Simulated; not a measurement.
# Rh4O8Ni2Si, PBE: a self-consistent calculation at fixed positions

Program: an electronic-structure code (development build), plane waves with its own PAW datasets. The cell is a crystal's, with a point defect. It was generated, and needn't be a real material.

## Input

Lengths are in Å, energies in eV and positions fractional. Keys for the starting density, mixing and convergence are left out.

```yaml
crystal:
  lattice:
    - [-0.005486, 4.458854, 4.434881]
    - [4.447368, -0.013214, 4.442609]
    - [4.42967, 4.448884, 0.004484]
  atoms:
    - { symbol: Rh, position: [0.60466, 0.578554, 0.659611] }
    - { symbol: Rh, position: [0.153938, 0.635828, 0.614486] }
    - { symbol: Rh, position: [0.602187, 0.627055, 0.182265] }
    - { symbol: Rh, position: [0.570248, 0.160813, 0.629082] }
    - { symbol: O, position: [0.373188, 0.429072, 0.330887] }
    - { symbol: O, position: [0.366357, 0.853177, 0.892303] }
    - { symbol: O, position: [0.365892, 0.409929, 0.828124] }
    - { symbol: O, position: [0.898308, 0.370602, 0.840577] }
    - { symbol: O, position: [0.833711, 0.391299, 0.42167] }
    - { symbol: O, position: [0.877564, 0.864283, 0.890475] }
    - { symbol: O, position: [0.330619, 0.867196, 0.40249] }
    - { symbol: O, position: [0.866676, 0.868221, 0.395001] }
    - { symbol: Ni, position: [0.991222, 0.020329, 0.983378] }
    - { symbol: Ni, position: [0.208874, 0.287366, 0.268538] }
    - { symbol: Si, position: [0.201017, 0.180221, 0.630521] }
kpoints:
  mp_grid: { grid: [4, 4, 4], shift: [0.5, 0.5, 0.0] }
magnetization:
  spin_polarized: false
scf:
  occupations: { method: fermi_dirac }
  lower_state_search: "off"
hamiltonian:
  pseudopotentials: { kind: paw }
  xc: pbe
basis:
  ecutwfc: 420
```

## Result

- Free energy: -42448.4378 eV per cell, -2829.8959 eV per atom (its zero depends on the PAW datasets)
- Energy extrapolated to zero smearing: -42448.2530 eV per cell
- Valence electrons: 156
- k-points at the start of the run: 32
- Spin: not polarised

Electrons near each atom are the smooth valence density's integral over a sphere (radii in Å: Rh 1.40, O 0.95, Ni 1.38, Si 1.40). The spheres may overlap, only waves up to 11 Å⁻¹ are summed, and the values aren't ionic charges.

| Atom | Electrons |
|---|---|
| Rh 1 | 16.65 |
| Rh 2 | 16.80 |
| Rh 3 | 16.31 |
| Rh 4 | 16.33 |
| O 5 | 5.72 |
| O 6 | 5.57 |
| O 7 | 5.80 |
| O 8 | 5.68 |
| O 9 | 5.68 |
| O 10 | 5.50 |
| O 11 | 5.67 |
| O 12 | 5.48 |
| Ni 13 | 18.57 |
| Ni 14 | 17.96 |
| Si 15 | 4.98 |

Long-wave Fourier components of the smooth valence density, as its integral over the cell times exp(-iG·r), in electrons:

| h k l | d, Å | Re | Im |
|---|---|---|---|
| 0 1 0 | 5.149 | -14.0 | -0.50 |
| 1 0 0 | 5.137 | -5.45 | -6.38 |
| 1 1 1 | 5.128 | -4.80 | 1.57 |
| 0 0 1 | 5.122 | -12.1 | 8.60 |
| 1 0 1 | 4.460 | 7.62 | 2.50 |
| 0 1 1 | 4.441 | 13.9 | 5.62 |
| 1 1 0 | 4.436 | 11.9 | -2.02 |
| 1 -1 0 | 3.155 | 28.7 | 5.07 |
| 0 1 -1 | 3.147 | 25.0 | -0.67 |
| 2 1 1 | 3.144 | 27.6 | 8.40 |
| 1 2 1 | 3.143 | 28.3 | -16.4 |
| 1 1 2 | 3.139 | 28.2 | 3.39 |
| 1 0 -1 | 3.134 | 25.9 | 6.73 |
| 1 -1 1 | 2.692 | 33.5 | -15.8 |

This state isn't known to be the ground state.
